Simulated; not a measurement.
# V2O6Mg, PBE +U: a self-consistent calculation at fixed positions

Program: an electronic-structure code (development build), plane waves with its own PAW datasets. The cell matches entry 1522587 of the Crystallography Open Database, at 0.966 times its volume per atom.

## Input

Lengths are in Å, energies in eV and positions fractional. Keys for the starting density, mixing and convergence are left out.

```yaml
crystal:
  lattice:
    - [4.5862691, 1.73091006, 0.0]
    - [4.5862691, -1.73091006, 0.0]
    - [2.46775777, 0.0, -6.17923027]
  atoms:
    - { symbol: V, position: [0.80514, 0.80514, 0.6564] }
    - { symbol: V, position: [0.19486, 0.19486, 0.3436] }
    - { symbol: O, position: [0.9607, 0.9607, 0.7236] }
    - { symbol: O, position: [0.0393, 0.0393, 0.2764] }
    - { symbol: Mg, position: [0.0, 0.0, 0.0] }
    - { symbol: O, position: [0.693, 0.693, 0.4348] }
    - { symbol: O, position: [0.307, 0.307, 0.5652] }
    - { symbol: O, position: [0.6517, 0.6517, 0.8867] }
    - { symbol: O, position: [0.3483, 0.3483, 0.1133] }
kpoints:
  mp_grid: { grid: [6, 6, 3], shift: [0.5, 0.5, 0.0] }
magnetization:
  spin_polarized: true
scf:
  occupations: { method: fermi_dirac }
hamiltonian:
  pseudopotentials: { kind: paw }
  xc: pbe
  hubbard:
    projectors: all-electron-ortho-atomic
    sites: [{ species: V, l: d, u_eff: 2.36 }]
basis:
  ecutwfc: 420
```

## Result

- Free energy: -11155.1011 eV per cell, -1239.4557 eV per atom (its zero depends on the PAW datasets)
- Energy extrapolated to zero smearing: -11155.1011 eV per cell
- Valence electrons: 72
- k-points at the start of the run: 33
- Spin: collinear, with every site's spin moment under 0.01 μB

Electrons near each atom are the smooth valence density's integral over a sphere (radii in Å: V 1.40, O 0.95, Mg 1.40). The spheres may overlap, only waves up to 11 Å⁻¹ are summed, and the values aren't ionic charges.

| Atom | Electrons |
|---|---|
| V 1 | 14.68 |
| V 2 | 14.68 |
| O 3 | 5.77 |
| O 4 | 5.77 |
| Mg 5 | 9.44 |
| O 6 | 5.82 |
| O 7 | 5.82 |
| O 8 | 5.78 |
| O 9 | 5.78 |

Long-wave Fourier components of the smooth valence density, as its integral over the cell times exp(-iG·r), in electrons:

| h k l | d, Å | Re | Im |
|---|---|---|---|
| 0 0 1 | 6.179 | -7.30 | 0.00 |
| 1 1 1 | 4.338 | 7.87 | 0.00 |
| 1 1 0 | 4.259 | -9.27 | 0.00 |
| 1 0 0 | 3.207 | 13.3 | 0.00 |
| 0 1 0 | 3.207 | 13.3 | 0.00 |
| 1 1 2 | 3.108 | 23.5 | 0.00 |
| 0 0 2 | 3.090 | -0.40 | 0.00 |
| 1 0 1 | 3.024 | -14.9 | 0.00 |
| 0 1 1 | 3.024 | -14.9 | 0.00 |
| 1 1 -1 | 3.022 | 26.4 | 0.00 |
| 0 1 -1 | 2.697 | 16.9 | 0.00 |
| 1 0 -1 | 2.697 | 16.9 | 0.00 |
| 0 1 2 | 2.399 | -3.56 | 0.00 |
| 1 0 2 | 2.399 | -3.56 | 0.00 |

This state isn't known to be the ground state.
